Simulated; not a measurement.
# Mg4, a composed functional: a self-consistent calculation at fixed positions

Program: an electronic-structure code (development build), plane waves with its own PAW datasets. The cell is strained, with displaced atoms. It was generated, and needn't be a real material.

## Input

Lengths are in Å, energies in eV and positions fractional. Keys for the starting density, mixing and convergence are left out.

```yaml
crystal:
  lattice:
    - [4.804696, 2.773008, 0.000304]
    - [-1.601565, 2.773008, 3.6e-05]
    - [1.601783, 2.773201, 5.199681]
  atoms:
    - { symbol: Mg, position: [0.044684, 0.383293, 0.241972] }
    - { symbol: Mg, position: [0.54074, 0.874434, 0.247358] }
    - { symbol: Mg, position: [0.474268, 0.120312, 0.751024] }
    - { symbol: Mg, position: [0.950282, 0.621898, 0.759767] }
kpoints:
  mp_grid: { grid: [2, 4, 2], shift: [0, 0, 0] }
magnetization:
  spin_polarized: false
scf:
  occupations: { method: fermi_dirac }
hamiltonian:
  pseudopotentials: { kind: paw }
  xc:
    exchange: hjs_pbesol
    correlation: pbesol
    exx: { coeff: 0.262, omega: 0.166 }
basis:
  ecutwfc: 420
```

## Result

The hybrid ran on the mesh above. Its free energy and density were then corrected to a 4×6×4 mesh, by adding the change that a PBEsol run showed between the two meshes.

- Free energy: -7664.1201 eV per cell, -1916.0300 eV per atom (its zero depends on the PAW datasets)
- Valence electrons: 40
- k-points at the start of the run: 12
- Spin: not polarised

Electrons near each atom are the smooth valence density's integral over a sphere (radii in Å: Mg 1.40). The spheres may overlap, only waves up to 11 Å⁻¹ are summed, and the values aren't ionic charges.

| Atom | Electrons |
|---|---|
| Mg 1 | 8.88 |
| Mg 2 | 8.88 |
| Mg 3 | 8.88 |
| Mg 4 | 8.87 |

Long-wave Fourier components of the smooth valence density, as its integral over the cell times exp(-iG·r), in electrons:

| h k l | d, Å | Re | Im |
|---|---|---|---|
| 0 0 1 | 5.199 | 1.18 | 0.00 |
| 1 0 1 | 4.895 | -0.73 | -0.18 |
| 1 0 0 | 4.894 | -0.36 | 1.05 |
| 0 1 1 | 3.061 | -0.21 | 0.44 |
| 0 1 0 | 3.060 | -0.22 | 0.34 |
| 1 0 2 | 2.940 | -0.01 | -0.58 |
| 1 0 -1 | 2.939 | 1.78 | 0.27 |
| 2 0 1 | 2.774 | -12.3 | 0.30 |
| 1 -1 0 | 2.774 | -14.4 | 0.26 |
| 1 1 1 | 2.773 | -14.1 | 0.23 |
| 0 0 2 | 2.600 | -26.3 | 0.01 |
| 2 0 2 | 2.447 | -23.1 | 0.76 |
| 1 -1 1 | 2.447 | 21.2 | -0.33 |
| 1 -1 -1 | 2.447 | -22.1 | 0.31 |

This state isn't known to be the ground state.
